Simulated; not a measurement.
# FeSnAg2S4, r2SCAN +U: a self-consistent calculation at fixed positions

Program: an electronic-structure code (development build), plane waves with its own PAW datasets. The cell matches entry 1008963 of the Crystallography Open Database, at 1.031 times its volume per atom.

## Input

Lengths are in Å, energies in eV and positions fractional. Keys for the starting density, mixing and convergence are left out.

```yaml
crystal:
  lattice:
    - [-2.89939784, 2.89939784, 5.53613245]
    - [2.89939784, -2.89939784, 5.53613245]
    - [2.89939784, 2.89939784, -5.53613245]
  atoms:
    - { symbol: Fe, position: [0.0, 0.0, 0.0] }
    - { symbol: Sn, position: [0.5, 0.5, 0.0] }
    - { symbol: Ag, position: [0.25, 0.75, 0.5] }
    - { symbol: Ag, position: [0.75, 0.25, 0.5] }
    - { symbol: S, position: [0.377, 0.377, 0.49] }
    - { symbol: S, position: [0.623, 0.113, 0.0] }
    - { symbol: S, position: [0.887, 0.887, 0.51] }
    - { symbol: S, position: [0.113, 0.623, 0.0] }
kpoints:
  mp_grid: { grid: [4, 4, 5], shift: [0.0, 0.0, 0.0] }
magnetization:
  spin_polarized: true
scf:
  occupations: { method: tetrahedron }
hamiltonian:
  pseudopotentials: { kind: paw }
  xc: r2scan
  hubbard:
    projectors: all-electron-ortho-atomic
    sites: [{ species: Fe, l: d, u_eff: 3.74 }]
basis:
  ecutwfc: 500
```

## Result

- Free energy: -29357.1341 eV per cell, -3669.6418 eV per atom (its zero depends on the PAW datasets)
- Valence electrons: 92
- k-points at the start of the run: 27
- Spin: collinear
- Total spin moment of the cell: about 4.0 μB

Electrons near each atom are the smooth valence density's integral over a sphere (radii in Å: Fe 1.40, Sn 1.40, Ag 1.40, S 1.32). The spheres may overlap, only waves up to 11 Å⁻¹ are summed, and the values aren't ionic charges. The spin moments are the program's own, from other spheres that don't overlap.

| Atom | Electrons | Spin moment, μB |
|---|---|---|
| Fe 1 | 14.96 | 3.60 |
| Sn 2 | 12.10 | 0.00 |
| Ag 3 | 18.25 | 0.02 |
| Ag 4 | 18.25 | 0.02 |
| S 5 | 5.41 | 0.02 |
| S 6 | 5.41 | 0.02 |
| S 7 | 5.41 | 0.02 |
| S 8 | 5.41 | 0.02 |

Eigenvalues of the Hubbard occupation matrices (spin up; spin down):

- Fe 1 3d: 0.99 0.99 0.99 1.00 1.00; 0.04 0.06 0.06 0.12 0.97

Long-wave Fourier components of the smooth valence density, as its integral over the cell times exp(-iG·r), in electrons:

| h k l | d, Å | Re | Im |
|---|---|---|---|
| 1 1 -1 | 5.536 | -9.39 | 0.00 |
| 0 1 0 | 5.137 | 3.14 | 0.00 |
| 0 1 -1 | 5.137 | 3.14 | 0.00 |
| 1 0 0 | 5.137 | 3.14 | 0.00 |
| 1 0 -1 | 5.137 | 3.14 | 0.00 |
| 0 0 1 | 4.100 | -7.31 | 0.00 |
| 1 -1 0 | 4.100 | -7.31 | 0.00 |
| 0 2 -1 | 3.295 | 47.4 | -12.2 |
| 1 1 0 | 3.295 | 47.4 | 12.2 |
| 1 1 -2 | 3.295 | 47.4 | 12.2 |
| 2 0 -1 | 3.295 | 47.4 | -12.2 |
| 1 2 -2 | 3.114 | 2.92 | 0.00 |
| 1 2 -1 | 3.114 | 2.92 | 0.00 |
| 2 1 -2 | 3.114 | 2.92 | 0.00 |

This state isn't known to be the ground state.
